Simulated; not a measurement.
# V2W2F8, PBEsol +U: a self-consistent calculation at fixed positions

Program: an electronic-structure code (development build), plane waves with its own PAW datasets. The cell is a known structure type with other elements put in, at an estimated volume. It was generated, and needn't be a real material.

## Input

Lengths are in Å, energies in eV and positions fractional. Keys for the starting density, mixing and convergence are left out.

```yaml
crystal:
  lattice:
    - [4.94846658, 0.0, 0.0]
    - [0.0, 6.03320785, 0.0]
    - [-0.05733398, 0.0, 5.19640535]
  atoms:
    - { symbol: V, position: [0.5, 0.6833, 0.25] }
    - { symbol: V, position: [0.5, 0.3167, 0.75] }
    - { symbol: W, position: [0.0, 0.1823, 0.25] }
    - { symbol: W, position: [0.0, 0.8177, 0.75] }
    - { symbol: F, position: [0.2547, 0.3772, 0.4005] }
    - { symbol: F, position: [0.7453, 0.3772, 0.0995] }
    - { symbol: F, position: [0.7453, 0.6228, 0.5995] }
    - { symbol: F, position: [0.2547, 0.6228, 0.9005] }
    - { symbol: F, position: [0.2171, 0.8955, 0.436] }
    - { symbol: F, position: [0.7829, 0.8955, 0.064] }
    - { symbol: F, position: [0.7829, 0.1045, 0.564] }
    - { symbol: F, position: [0.2171, 0.1045, 0.936] }
kpoints:
  mp_grid: { grid: [4, 3, 4], shift: [0.0, 0.5, 0.0] }
magnetization:
  spin_polarized: false
scf:
  occupations: { method: fermi_dirac }
  lower_state_search: "off"
hamiltonian:
  pseudopotentials: { kind: paw }
  xc: pbesol
  hubbard:
    projectors: all-electron-ortho-atomic
    sites: [{ species: V, l: d, u_eff: 2.65 }]
basis:
  ecutwfc: 420
```

## Result

- Free energy: -32671.5625 eV per cell, -2722.6302 eV per atom (its zero depends on the PAW datasets)
- Energy extrapolated to zero smearing: -32671.2485 eV per cell
- Valence electrons: 110
- k-points at the start of the run: 20
- Spin: not polarised

Electrons near each atom are the smooth valence density's integral over a sphere (radii in Å: V 1.40, W 1.40, F 0.96). The spheres may overlap, only waves up to 11 Å⁻¹ are summed, and the values aren't ionic charges.

| Atom | Electrons |
|---|---|
| V 1 | 11.95 |
| V 2 | 11.95 |
| W 3 | 13.02 |
| W 4 | 13.02 |
| F 5 | 6.78 |
| F 6 | 6.78 |
| F 7 | 6.78 |
| F 8 | 6.78 |
| F 9 | 6.75 |
| F 10 | 6.75 |
| F 11 | 6.75 |
| F 12 | 6.75 |

Eigenvalues of the Hubbard occupation matrices (for one spin):

- V 1 3d: 0.04 0.07 0.08 0.83 0.89
- V 2 3d: 0.04 0.07 0.08 0.83 0.89

Long-wave Fourier components of the smooth valence density, as its integral over the cell times exp(-iG·r), in electrons:

| h k l | d, Å | Re | Im |
|---|---|---|---|
| 0 1 0 | 6.033 | 2.31 | 0.00 |
| 1 0 0 | 4.948 | 4.34 | 0.00 |
| 0 1 1 | 3.937 | -3.23 | 0.00 |
| 0 1 -1 | 3.937 | 3.23 | 0.00 |
| 1 1 0 | 3.826 | 19.8 | 0.00 |
| 1 -1 0 | 3.826 | 19.8 | 0.00 |
| 1 1 -1 | 3.094 | 28.6 | 0.00 |
| 1 -1 -1 | 3.094 | -28.6 | 0.00 |
| 1 1 1 | 3.068 | -27.6 | 0.00 |
| 1 -1 1 | 3.068 | 27.6 | 0.00 |
| 0 2 0 | 3.017 | -14.9 | 0.00 |
| 0 2 1 | 2.609 | -1.20 | 0.00 |
| 0 2 -1 | 2.609 | 1.20 | 0.00 |
| 0 0 2 | 2.598 | -7.24 | 0.00 |

A later search on this cell and these settings reached a state 4.2 meV per atom lower, so the state above isn't the ground state.
